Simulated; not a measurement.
# Fe4As12, PBE: a self-consistent calculation at fixed positions

Program: an electronic-structure code (development build), plane waves with its own PAW datasets. The cell is a known structure type with other elements put in, at an estimated volume. It was generated, and needn't be a real material.

## Input

Lengths are in Å, energies in eV and positions fractional. Keys for the starting density, mixing and convergence are left out.

```yaml
crystal:
  lattice:
    - [-4.206619, 4.206619, 4.206619]
    - [4.206619, -4.206619, 4.206619]
    - [4.206619, 4.206619, -4.206619]
  atoms:
    - { symbol: Fe, position: [0.5, 0.5, 0.5], spin: 4.0 }
    - { symbol: Fe, position: [0.0, 0.0, 0.5], spin: 4.0 }
    - { symbol: Fe, position: [0.5, 0.0, 0.0], spin: 4.0 }
    - { symbol: Fe, position: [0.0, 0.5, 0.0], spin: 4.0 }
    - { symbol: As, position: [0.4942, 0.1459, 0.3483] }
    - { symbol: As, position: [0.7976, 0.1459, 0.6517] }
    - { symbol: As, position: [0.5058, 0.8541, 0.6517] }
    - { symbol: As, position: [0.2024, 0.8541, 0.3483] }
    - { symbol: As, position: [0.3483, 0.4942, 0.1459] }
    - { symbol: As, position: [0.6517, 0.7976, 0.1459] }
    - { symbol: As, position: [0.6517, 0.5058, 0.8541] }
    - { symbol: As, position: [0.3483, 0.2024, 0.8541] }
    - { symbol: As, position: [0.1459, 0.3483, 0.4942] }
    - { symbol: As, position: [0.1459, 0.6517, 0.7976] }
    - { symbol: As, position: [0.8541, 0.6517, 0.5058] }
    - { symbol: As, position: [0.8541, 0.3483, 0.2024] }
kpoints:
  mp_grid: { grid: [3, 3, 3], shift: [0.5, 0.5, 0.5] }
magnetization:
  spin_polarized: true
scf:
  occupations: { method: fermi_dirac, width: 0.1498 }
hamiltonian:
  pseudopotentials: { kind: paw }
  xc: pbe
basis:
  ecutwfc: 420
```

## Result

- Free energy: -76197.9488 eV per cell, -4762.3718 eV per atom (its zero depends on the PAW datasets)
- Energy extrapolated to zero smearing: -76197.4988 eV per cell
- Valence electrons: 244
- k-points at the start of the run: 4
- Spin: collinear

Electrons near each atom are the smooth valence density's integral over a sphere (radii in Å: Fe 1.40, As 1.40). The spheres may overlap, only waves up to 11 Å⁻¹ are summed, and the values aren't ionic charges. The spin moments are the program's own, from other spheres that don't overlap.

| Atom | Electrons | Spin moment, μB |
|---|---|---|
| Fe 1 | 16.03 | 0.86 |
| Fe 2 | 16.03 | 0.86 |
| Fe 3 | 16.03 | 0.86 |
| Fe 4 | 16.03 | 0.86 |
| As 5 | 14.16 | -0.01 |
| As 6 | 14.16 | -0.01 |
| As 7 | 14.16 | -0.01 |
| As 8 | 14.16 | -0.01 |
| As 9 | 14.16 | -0.01 |
| As 10 | 14.16 | -0.01 |
| As 11 | 14.16 | -0.01 |
| As 12 | 14.16 | -0.01 |
| As 13 | 14.16 | -0.01 |
| As 14 | 14.16 | -0.01 |
| As 15 | 14.16 | -0.01 |
| As 16 | 14.16 | -0.01 |

Long-wave Fourier components of the smooth valence density, as its integral over the cell times exp(-iG·r), in electrons:

| h k l | d, Å | Re | Im |
|---|---|---|---|
| 0 0 1 | 5.949 | -17.2 | 0.00 |
| 0 1 0 | 5.949 | -17.2 | 0.00 |
| 0 1 -1 | 5.949 | -17.2 | 0.00 |
| 1 0 0 | 5.949 | -17.2 | 0.00 |
| 1 0 -1 | 5.949 | -17.2 | 0.00 |
| 1 -1 0 | 5.949 | -17.2 | 0.00 |
| 1 1 -1 | 4.207 | -33.9 | 0.00 |
| 1 -1 1 | 4.207 | -33.9 | 0.00 |
| 1 -1 -1 | 4.207 | -33.9 | 0.00 |
| 0 1 1 | 3.435 | -17.5 | 0.00 |
| 0 1 -2 | 3.435 | -17.5 | 0.00 |
| 1 0 1 | 3.435 | -17.5 | 0.00 |
| 1 0 -2 | 3.435 | -17.5 | 0.00 |
| 1 -2 0 | 3.435 | -17.5 | 0.00 |

This state isn't known to be the ground state.
